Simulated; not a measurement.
# In2ZnTe4, PBE: a self-consistent calculation at fixed positions

Program: an electronic-structure code (development build), plane waves with its own PAW datasets. The cell is a slab in vacuum. It was generated, and needn't be a real material.

## Input

Lengths are in Å, energies in eV and positions fractional. Keys for the starting density, mixing and convergence are left out.

```yaml
crystal:
  lattice:
    - [6.1314, 0.0, 0.0]
    - [2.937716, -11.219082, 0.0]
    - [0.0, 0.0, 19.755819]
  atoms:
    - { symbol: In, position: [0.668675, 0.647592, 0.543289] }
    - { symbol: In, position: [0.862754, 0.267932, 0.49941235] }
    - { symbol: Zn, position: [0.041011, 0.88561, 0.44780254] }
    - { symbol: Te, position: [0.394514, 0.692214, 0.43025298] }
    - { symbol: Te, position: [0.817265, 0.843449, 0.56974702] }
    - { symbol: Te, position: [0.025642, 0.454856, 0.52553793] }
    - { symbol: Te, position: [0.228105, 0.079508, 0.47630617] }
kpoints:
  mp_grid: { grid: [3, 2, 1], shift: [0.5, 0.0, 0.0] }
magnetization:
  spin_polarized: false
scf:
  occupations: { method: fermi_dirac }
  lower_state_search: "off"
hamiltonian:
  pseudopotentials: { kind: paw }
  xc: pbe
efield:
  axis: 3
  dipole_correction: true
  amplitude: 0.084
basis:
  ecutwfc: 420
```

## Result

- Free energy: -42432.7331 eV per cell, -6061.8190 eV per atom (its zero depends on the PAW datasets)
- Energy extrapolated to zero smearing: -42432.6424 eV per cell
- Valence electrons: 102
- k-points at the start of the run: 4
- Spin: not polarised

Electrons near each atom are the smooth valence density's integral over a sphere (radii in Å: In 1.40, Zn 1.40, Te 1.40). The spheres may overlap, only waves up to 11 Å⁻¹ are summed, and the values aren't ionic charges.

| Atom | Electrons |
|---|---|
| In 1 | 11.43 |
| In 2 | 11.38 |
| Zn 3 | 10.90 |
| Te 4 | 14.04 |
| Te 5 | 14.02 |
| Te 6 | 14.10 |
| Te 7 | 14.01 |

Long-wave Fourier components of the smooth valence density, as its integral over the cell times exp(-iG·r), in electrons:

| h k l | d, Å | Re | Im |
|---|---|---|---|
| 0 0 1 | 19.756 | -96.0 | -0.30 |
| 0 1 0 | 11.219 | 1.77 | 20.7 |
| 0 0 2 | 9.878 | 79.7 | 0.52 |
| 0 1 1 | 9.756 | -1.31 | -20.4 |
| 0 1 -1 | 9.756 | -1.39 | -14.3 |
| 0 1 2 | 7.414 | 0.24 | 14.7 |
| 0 1 -2 | 7.414 | 0.18 | 1.70 |
| 0 0 3 | 6.585 | -57.3 | -0.62 |
| 1 0 0 | 5.931 | 22.4 | 3.16 |
| 1 1 0 | 5.897 | -1.64 | -23.3 |
| 1 0 1 | 5.681 | -35.8 | 1.37 |
| 1 0 -1 | 5.681 | -8.29 | -6.85 |
| 0 1 3 | 5.679 | 1.03 | -6.52 |
| 0 1 -3 | 5.679 | 1.61 | 14.3 |

This state isn't known to be the ground state.
